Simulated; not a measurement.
# Tl4Ca2O8H, PBE: a self-consistent calculation at fixed positions

Program: an electronic-structure code (development build), plane waves with its own PAW datasets. The cell is a crystal's, with a point defect. It was generated, and needn't be a real material.

## Input

Lengths are in Å, energies in eV and positions fractional. Keys for the starting density, mixing and convergence are left out.

```yaml
crystal:
  lattice:
    - [3.475488, -0.047759, 0.003064]
    - [1.81689, -5.639754, 0.034679]
    - [-0.009654, 0.063029, -10.526654]
  atoms:
    - { symbol: Tl, position: [0.397348, 0.254967, 0.922653] }
    - { symbol: Tl, position: [0.641424, 0.741852, 0.429429] }
    - { symbol: Tl, position: [0.632774, 0.737558, 0.0677] }
    - { symbol: Tl, position: [0.371293, 0.281189, 0.5683] }
    - { symbol: Ca, position: [0.088584, 0.799661, 0.744673] }
    - { symbol: Ca, position: [0.899781, 0.209162, 0.254146] }
    - { symbol: O, position: [0.290961, 0.430238, 0.373483] }
    - { symbol: O, position: [0.734426, 0.571522, 0.868525] }
    - { symbol: O, position: [0.733401, 0.580109, 0.631906] }
    - { symbol: O, position: [0.289915, 0.418643, 0.12377] }
    - { symbol: O, position: [0.989185, 0.014096, 0.999369] }
    - { symbol: O, position: [0.981379, 0.011583, 0.501738] }
    - { symbol: O, position: [0.431193, 0.083768, 0.756363] }
    - { symbol: O, position: [0.50566, 0.920557, 0.248153] }
    - { symbol: H, position: [0.725369, 0.369732, 0.756881] }
kpoints:
  mp_grid: { grid: [6, 3, 2], shift: [0.5, 0.5, 0.0] }
magnetization:
  spin_polarized: false
scf:
  occupations: { method: fermi_dirac }
  lower_state_search: "off"
hamiltonian:
  pseudopotentials: { kind: paw }
  xc: pbe
basis:
  ecutwfc: 420
```

## Result

- Free energy: -53961.3066 eV per cell, -3597.4204 eV per atom (its zero depends on the PAW datasets)
- Energy extrapolated to zero smearing: -53961.2617 eV per cell
- Valence electrons: 121
- k-points at the start of the run: 18
- Spin: not polarised

Electrons near each atom are the smooth valence density's integral over a sphere (radii in Å: Tl 1.40, Ca 1.40, O 0.95, H 0.66). The spheres may overlap, only waves up to 11 Å⁻¹ are summed, and the values aren't ionic charges.

| Atom | Electrons |
|---|---|
| Tl 1 | 11.40 |
| Tl 2 | 11.22 |
| Tl 3 | 11.21 |
| Tl 4 | 11.24 |
| Ca 5 | 8.53 |
| Ca 6 | 8.51 |
| O 7 | 5.54 |
| O 8 | 5.52 |
| O 9 | 5.54 |
| O 10 | 5.50 |
| O 11 | 5.55 |
| O 12 | 5.54 |
| O 13 | 5.66 |
| O 14 | 5.63 |
| H 15 | 0.46 |

Long-wave Fourier components of the smooth valence density, as its integral over the cell times exp(-iG·r), in electrons:

| h k l | d, Å | Re | Im |
|---|---|---|---|
| 0 0 1 | 10.526 | -0.32 | 1.80 |
| 0 1 0 | 5.614 | 1.31 | -1.59 |
| 0 0 2 | 5.263 | 8.12 | 1.10 |
| 0 1 -1 | 4.978 | 0.34 | 0.21 |
| 0 1 1 | 4.929 | 2.21 | -1.33 |
| 0 1 -2 | 3.862 | -4.74 | -0.79 |
| 0 1 2 | 3.817 | -1.80 | 1.19 |
| 0 0 3 | 3.509 | -0.40 | -1.07 |
| 1 1 0 | 3.346 | -14.8 | 0.46 |
| 1 0 0 | 3.293 | -14.0 | 1.65 |
| 1 1 -1 | 3.193 | 6.34 | -0.60 |
| 1 1 1 | 3.184 | -6.62 | -1.40 |
| 1 0 1 | 3.145 | 2.42 | 1.18 |
| 1 0 -1 | 3.141 | -5.03 | -0.40 |

This state isn't known to be the ground state.
